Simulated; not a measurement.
# Ti2Sb2, PBE +U: a self-consistent calculation at fixed positions

Program: an electronic-structure code (development build), plane waves with its own PAW datasets. The cell is a known structure type with other elements put in, at an estimated volume. It was generated, and needn't be a real material.

## Input

Lengths are in Å, energies in eV and positions fractional. Keys for the starting density, mixing and convergence are left out.

```yaml
crystal:
  lattice:
    - [2.7601117, 2.7601117, 0.0]
    - [-2.7601117, 2.7601117, 0.0]
    - [0.0, 0.0, 5.52022339]
  atoms:
    - { symbol: Ti, position: [0.0, 0.0, 0.0], spin: 1.0 }
    - { symbol: Ti, position: [0.5, 0.5, 0.5], spin: 1.0 }
    - { symbol: Sb, position: [0.0, 0.0, 0.5] }
    - { symbol: Sb, position: [0.5, 0.5, 0.0] }
kpoints:
  mp_grid: { grid: [5, 5, 3], shift: [0.5, 0.5, 0.0] }
magnetization:
  spin_polarized: true
scf:
  occupations: { method: fermi_dirac }
hamiltonian:
  pseudopotentials: { kind: paw }
  xc: pbe
  hubbard:
    projectors: all-electron-ortho-atomic
    sites: [{ species: Ti, l: d, u_eff: 3.22 }]
basis:
  ecutwfc: 420
```

## Result

- Free energy: -17963.7617 eV per cell, -4490.9404 eV per atom (its zero depends on the PAW datasets)
- Energy extrapolated to zero smearing: -17963.7493 eV per cell
- Valence electrons: 54
- k-points at the start of the run: 38 (the crystal's symmetry wasn't imposed)
- Spin: collinear
- Total spin moment of the cell: about 2.1 μB

Electrons near each atom are the smooth valence density's integral over a sphere (radii in Å: Ti 1.40, Sb 1.40). The spheres may overlap, only waves up to 11 Å⁻¹ are summed, and the values aren't ionic charges. The spin moments are the program's own, from other spheres that don't overlap.

| Atom | Electrons | Spin moment, μB |
|---|---|---|
| Ti 1 | 10.86 | 0.97 |
| Ti 2 | 10.86 | 0.97 |
| Sb 3 | 13.47 | -0.06 |
| Sb 4 | 13.47 | -0.06 |

Long-wave Fourier components of the smooth valence density, as the integral over the cell of the density times exp(-iG·r), in electrons:

| h k l | d, Å | Re | Im |
|---|---|---|---|
| 1 0 1 | 3.187 | -3.55 | 0.00 |
| 1 0 -1 | 3.187 | -3.55 | 0.00 |
| 0 1 1 | 3.187 | -3.55 | 0.00 |
| 0 1 -1 | 3.187 | -3.55 | 0.00 |
| 1 -1 0 | 2.760 | 30.2 | 0.00 |
| 1 1 0 | 2.760 | 30.0 | 0.00 |
| 0 0 2 | 2.760 | 30.1 | 0.00 |
| 1 -1 1 | 2.469 | -0.17 | 0.00 |
| 1 -1 -1 | 2.469 | 0.17 | 0.00 |
| 1 0 2 | 2.254 | -0.10 | 0.00 |
| 1 0 -2 | 2.254 | 0.10 | 0.00 |
| 0 1 2 | 2.254 | 0.10 | 0.00 |
| 0 1 -2 | 2.254 | -0.10 | 0.00 |
| 2 0 0 | 1.952 | 20.7 | 0.00 |

This state isn't known to be the ground state.
